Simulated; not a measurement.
# AgAlS2, a composed functional: a self-consistent calculation at fixed positions

Program: an electronic-structure code (development build), plane waves with its own PAW datasets. The cell matches entry 7209296 of the Crystallography Open Database, at 1.017 times its volume per atom.

## Input

Lengths are in Å, energies in eV and positions fractional. Keys for the starting density, mixing and convergence are left out.

```yaml
crystal:
  lattice:
    - [3.519234, 0.0, 0.0]
    - [-1.759617, 3.047747, 0.0]
    - [0.0, 0.0, 6.877589]
  atoms:
    - { symbol: Ag, position: [0.3333, 0.6667, 0.545] }
    - { symbol: Al, position: [0.0, 0.0, 0.0] }
    - { symbol: S, position: [0.3333, 0.6667, 0.186] }
    - { symbol: S, position: [0.6667, 0.3333, 0.814] }
kpoints:
  mp_grid: { grid: [4, 4, 2], shift: [0, 0, 0] }
magnetization:
  spin_polarized: false
scf:
  occupations: { method: fermi_dirac }
hamiltonian:
  pseudopotentials: { kind: paw }
  xc:
    exchange: hjs_pbesol
    correlation: pbesol
    exx: { coeff: 0.304, omega: 0.179 }
basis:
  ecutwfc: 420
```

## Result

The hybrid ran on the mesh above. Its free energy and density were then corrected to a 6×6×3 mesh, by adding the change that a PBEsol run showed between the two meshes.

- Free energy: -9865.3476 eV per cell, -2466.3369 eV per atom (its zero depends on the PAW datasets)
- Valence electrons: 34
- k-points at the start of the run: 14
- Spin: not polarised

Electrons near each atom are the smooth valence density's integral over a sphere (radii in Å: Ag 1.40, Al 1.40, S 1.32). The spheres may overlap, only waves up to 11 Å⁻¹ are summed, and the values aren't ionic charges.

| Atom | Electrons |
|---|---|
| Ag 1 | 17.96 |
| Al 2 | 2.37 |
| S 3 | 5.50 |
| S 4 | 5.51 |

Long-wave Fourier components of the smooth valence density, as the integral over the cell of the density times exp(-iG·r), in electrons:

| h k l | d, Å | Re | Im |
|---|---|---|---|
| 0 0 1 | 6.878 | -10.5 | 4.80 |
| 0 0 2 | 3.439 | 7.91 | -7.42 |
| 0 1 0 | 3.048 | -8.64 | 11.1 |
| 1 0 0 | 3.048 | -8.64 | -11.1 |
| 1 -1 0 | 3.048 | -8.65 | 11.1 |
| 0 1 1 | 2.786 | 5.92 | -11.6 |
| 0 1 -1 | 2.786 | 4.35 | -8.28 |
| 1 0 1 | 2.786 | 4.35 | 8.28 |
| 1 0 -1 | 2.786 | 5.92 | 11.6 |
| 1 -1 1 | 2.786 | 5.92 | -11.6 |
| 1 -1 -1 | 2.786 | 4.35 | -8.28 |
| 0 0 3 | 2.292 | -9.27 | 7.45 |
| 0 1 2 | 2.281 | 3.05 | 9.94 |
| 0 1 -2 | 2.281 | -9.68 | 4.63 |

This state isn't known to be the ground state.
